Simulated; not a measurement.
# Mn2As2S4Ta2, r2SCAN: a self-consistent calculation at fixed positions

Program: an electronic-structure code (development build), plane waves with its own PAW datasets. The cell is a known structure type with other elements put in, then strained and with its atoms displaced. It was generated, and needn't be a real material.

## Input

Lengths are in Å, energies in eV and positions fractional. Keys for the starting density, mixing and convergence are left out.

```yaml
crystal:
  lattice:
    - [-0.002663, 3.53432, 0.002451]
    - [5.814456, -1.77154, -0.015686]
    - [0.175389, -0.006215, -8.846991]
  atoms:
    - { symbol: Mn, position: [0.003642, 0.996157, 0.5037] }
    - { symbol: As, position: [0.27745, 0.571737, 0.804825] }
    - { symbol: As, position: [0.693381, 0.420846, 0.201269] }
    - { symbol: S, position: [0.943941, 0.832328, 0.762481] }
    - { symbol: S, position: [0.101739, 0.153559, 0.244254] }
    - { symbol: Ta, position: [0.363623, 0.747857, 0.425929] }
    - { symbol: Ta, position: [0.613493, 0.273013, 0.570776] }
    - { symbol: S, position: [0.349434, 0.721812, 0.042563] }
    - { symbol: S, position: [0.653727, 0.278629, 0.956164] }
    - { symbol: Mn, position: [0.007524, 0.005587, 0.001837] }
kpoints:
  mp_grid: { grid: [5, 3, 2], shift: [0.0, 0.5, 0.0] }
magnetization:
  spin_polarized: false
scf:
  occupations: { method: fermi_dirac }
  lower_state_search: "off"
hamiltonian:
  pseudopotentials: { kind: paw }
  xc: r2scan
basis:
  ecutwfc: 500
```

## Result

- Free energy: -41043.0169 eV per cell, -4104.3017 eV per atom (its zero depends on the PAW datasets)
- Energy extrapolated to zero smearing: -41042.8565 eV per cell
- Valence electrons: 110
- k-points at the start of the run: 16
- Spin: not polarised

Electrons near each atom are the smooth valence density's integral over a sphere (radii in Å: Mn 1.40, As 1.40, S 1.32, Ta 1.40). The spheres may overlap, only waves up to 11 Å⁻¹ are summed, and the values aren't ionic charges.

| Atom | Electrons |
|---|---|
| Mn 1 | 15.23 |
| As 2 | 14.17 |
| As 3 | 14.10 |
| S 4 | 5.47 |
| S 5 | 5.47 |
| Ta 6 | 11.01 |
| Ta 7 | 10.93 |
| S 8 | 5.43 |
| S 9 | 5.44 |
| Mn 10 | 14.71 |

Long-wave Fourier components of the smooth valence density, as its integral over the cell times exp(-iG·r), in electrons:

| h k l | d, Å | Re | Im |
|---|---|---|---|
| 0 0 1 | 8.847 | -1.15 | -0.20 |
| 0 1 0 | 5.812 | 5.22 | -0.36 |
| 0 1 1 | 4.908 | -14.5 | -1.38 |
| 0 1 -1 | 4.808 | 0.36 | 0.26 |
| 0 0 2 | 4.423 | 16.2 | 0.49 |
| 0 1 2 | 3.558 | 17.9 | -0.45 |
| 0 1 -2 | 3.482 | 48.3 | 0.86 |
| 1 -1 0 | 3.383 | 9.48 | -3.24 |
| 1 0 0 | 3.380 | 8.30 | -2.80 |
| 1 -1 -1 | 3.168 | 13.9 | 2.71 |
| 1 0 1 | 3.163 | 15.0 | 1.92 |
| 1 0 -1 | 3.152 | -6.72 | -2.14 |
| 1 -1 1 | 3.151 | -7.99 | 0.73 |
| 0 0 3 | 2.949 | -16.7 | 1.26 |

This state isn't known to be the ground state.
